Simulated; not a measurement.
# Au12In4, r2SCAN: a self-consistent calculation at fixed positions

Program: an electronic-structure code (development build), plane waves with its own PAW datasets. The cell is a slab in vacuum. It was generated, and needn't be a real material.

## Input

Lengths are in Å, energies in eV and positions fractional. Keys for the starting density, mixing and convergence are left out.

```yaml
crystal:
  lattice:
    - [4.673933, 0.0, 0.0]
    - [0.234112, -5.785329, 0.0]
    - [0.0, 0.0, 19.565181]
  atoms:
    - { symbol: Au, position: [0.486547, 0.004254, 0.173717] }
    - { symbol: Au, position: [0.500871, 0.990687, 0.433399] }
    - { symbol: Au, position: [0.997734, 0.491343, 0.08673] }
    - { symbol: Au, position: [0.994034, 0.515257, 0.348168] }
    - { symbol: In, position: [0.015684, 0.006914, 0.082465] }
    - { symbol: In, position: [0.013914, 0.015387, 0.344075] }
    - { symbol: In, position: [0.513575, 0.508658, 0.171927] }
    - { symbol: In, position: [0.541545, 0.517683, 0.439859] }
    - { symbol: Au, position: [0.001842, 0.240019, 0.219528] }
    - { symbol: Au, position: [0.04632, 0.280126, 0.480278] }
    - { symbol: Au, position: [0.038682, 0.757815, 0.214206] }
    - { symbol: Au, position: [0.041091, 0.777155, 0.478828] }
    - { symbol: Au, position: [0.484395, 0.744512, 0.039673] }
    - { symbol: Au, position: [0.517225, 0.750858, 0.299452] }
    - { symbol: Au, position: [0.499725, 0.268603, 0.044114] }
    - { symbol: Au, position: [0.529753, 0.262319, 0.301446] }
kpoints:
  mp_grid: { grid: [4, 3, 1], shift: [0.0, 0.5, 0.0] }
magnetization:
  spin_polarized: false
scf:
  occupations: { method: fermi_dirac }
  lower_state_search: "off"
hamiltonian:
  pseudopotentials: { kind: paw }
  xc: r2scan
basis:
  ecutwfc: 500
```

## Result

- Free energy: -180408.4290 eV per cell, -11275.5268 eV per atom (its zero depends on the PAW datasets)
- Energy extrapolated to zero smearing: -180408.3438 eV per cell
- Valence electrons: 280
- k-points at the start of the run: 7
- Spin: not polarised

Electrons near each atom are the smooth valence density's integral over a sphere (radii in Å: Au 1.40, In 1.40). The spheres may overlap, only waves up to 11 Å⁻¹ are summed, and the values aren't ionic charges.

| Atom | Electrons |
|---|---|
| Au 1 | 17.99 |
| Au 2 | 17.92 |
| Au 3 | 17.93 |
| Au 4 | 17.95 |
| In 5 | 11.47 |
| In 6 | 11.53 |
| In 7 | 11.56 |
| In 8 | 11.48 |
| Au 9 | 18.00 |
| Au 10 | 17.81 |
| Au 11 | 18.00 |
| Au 12 | 17.85 |
| Au 13 | 17.82 |
| Au 14 | 17.97 |
| Au 15 | 17.86 |
| Au 16 | 17.97 |

Long-wave Fourier components of the smooth valence density, as its integral over the cell times exp(-iG·r), in electrons:

| h k l | d, Å | Re | Im |
|---|---|---|---|
| 0 0 1 | 19.565 | -10.1 | -169 |
| 0 0 2 | 9.783 | 11.9 | -3.49 |
| 0 0 3 | 6.522 | -11.4 | -47.8 |
| 0 1 0 | 5.785 | -2.05 | 1.71 |
| 0 1 1 | 5.548 | -4.64 | -2.69 |
| 0 1 -1 | 5.548 | -5.50 | -2.32 |
| 0 1 2 | 4.980 | -6.76 | 1.19 |
| 0 1 -2 | 4.980 | -1.28 | 1.39 |
| 0 0 4 | 4.891 | 29.5 | -7.33 |
| 1 0 0 | 4.670 | -0.84 | -8.09 |
| 1 0 1 | 4.543 | -25.3 | 3.20 |
| 1 0 -1 | 4.543 | -23.3 | -0.60 |
| 0 1 3 | 4.328 | -11.8 | 4.54 |
| 0 1 -3 | 4.328 | -13.3 | -6.16 |

This state isn't known to be the ground state.
